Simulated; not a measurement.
# S2O10Zn2, r2SCAN: a self-consistent calculation at fixed positions

Program: an electronic-structure code (development build), plane waves with its own PAW datasets. The cell is a known structure type with other elements put in, then strained and with its atoms displaced. It was generated, and needn't be a real material.

## Input

Lengths are in Å, energies in eV and positions fractional. Keys for the starting density, mixing and convergence are left out.

```yaml
crystal:
  lattice:
    - [6.505045, -0.041339, 0.117446]
    - [-0.041339, 6.15427, -0.087242]
    - [0.076928, -0.057144, 4.026286]
  atoms:
    - { symbol: S, position: [0.003872, 0.007901, 0.503686] }
    - { symbol: S, position: [0.500467, 0.498246, 0.51127] }
    - { symbol: O, position: [0.539306, 0.691245, 0.278133] }
    - { symbol: O, position: [0.817251, 0.050754, 0.293964] }
    - { symbol: O, position: [0.465902, 0.311625, 0.276046] }
    - { symbol: O, position: [0.180969, 0.970438, 0.267756] }
    - { symbol: O, position: [0.964267, 0.821237, 0.707699] }
    - { symbol: O, position: [0.689578, 0.461168, 0.725148] }
    - { symbol: O, position: [0.041541, 0.187502, 0.709667] }
    - { symbol: O, position: [0.30394, 0.533343, 0.719369] }
    - { symbol: Zn, position: [0.00196, 0.494013, 0.60775] }
    - { symbol: Zn, position: [0.496965, 0.998176, 0.37428] }
    - { symbol: O, position: [0.995587, 0.506143, 0.231376] }
    - { symbol: O, position: [0.504745, 0.997969, 0.775434] }
kpoints:
  mp_grid: { grid: [3, 3, 5], shift: [0.5, 0.5, 0.5] }
magnetization:
  spin_polarized: false
scf:
  occupations: { method: fermi_dirac }
  lower_state_search: "off"
hamiltonian:
  pseudopotentials: { kind: paw }
  xc: r2scan
basis:
  ecutwfc: 500
```

## Result

- Free energy: -14131.0841 eV per cell, -1009.3631 eV per atom (its zero depends on the PAW datasets)
- Energy extrapolated to zero smearing: -14130.8462 eV per cell
- Valence electrons: 96
- k-points at the start of the run: 23
- Spin: not polarised

Electrons near each atom are the smooth valence density's integral over a sphere (radii in Å: S 1.32, O 0.95, Zn 1.40). The spheres may overlap, only waves up to 11 Å⁻¹ are summed, and the values aren't ionic charges.

| Atom | Electrons |
|---|---|
| S 1 | 10.51 |
| S 2 | 9.21 |
| O 3 | 5.83 |
| O 4 | 5.83 |
| O 5 | 5.92 |
| O 6 | 5.91 |
| O 7 | 5.97 |
| O 8 | 5.80 |
| O 9 | 6.10 |
| O 10 | 5.87 |
| Zn 11 | 12.92 |
| Zn 12 | 12.49 |
| O 13 | 5.66 |
| O 14 | 5.55 |

Long-wave Fourier components of the smooth valence density, as its integral over the cell times exp(-iG·r), in electrons:

| h k l | d, Å | Re | Im |
|---|---|---|---|
| 1 0 0 | 6.501 | 0.71 | -0.18 |
| 0 1 0 | 6.152 | 0.38 | -1.26 |
| 1 -1 0 | 4.496 | -6.88 | 0.48 |
| 1 1 0 | 4.441 | -6.82 | -0.93 |
| 0 0 1 | 4.023 | -27.2 | -0.68 |
| 1 0 1 | 3.479 | -1.71 | 12.9 |
| 0 1 -1 | 3.411 | 0.13 | 13.9 |
| 1 0 -1 | 3.366 | -2.04 | -13.2 |
| 0 1 1 | 3.325 | 0.42 | -12.5 |
| 2 0 0 | 3.251 | 34.7 | -0.97 |
| 0 2 0 | 3.076 | 33.4 | 0.10 |
| 1 -1 1 | 3.069 | 3.03 | -0.30 |
| 1 1 1 | 2.989 | 3.61 | 0.45 |
| 1 1 -1 | 2.974 | 4.84 | -0.68 |

This state isn't known to be the ground state.
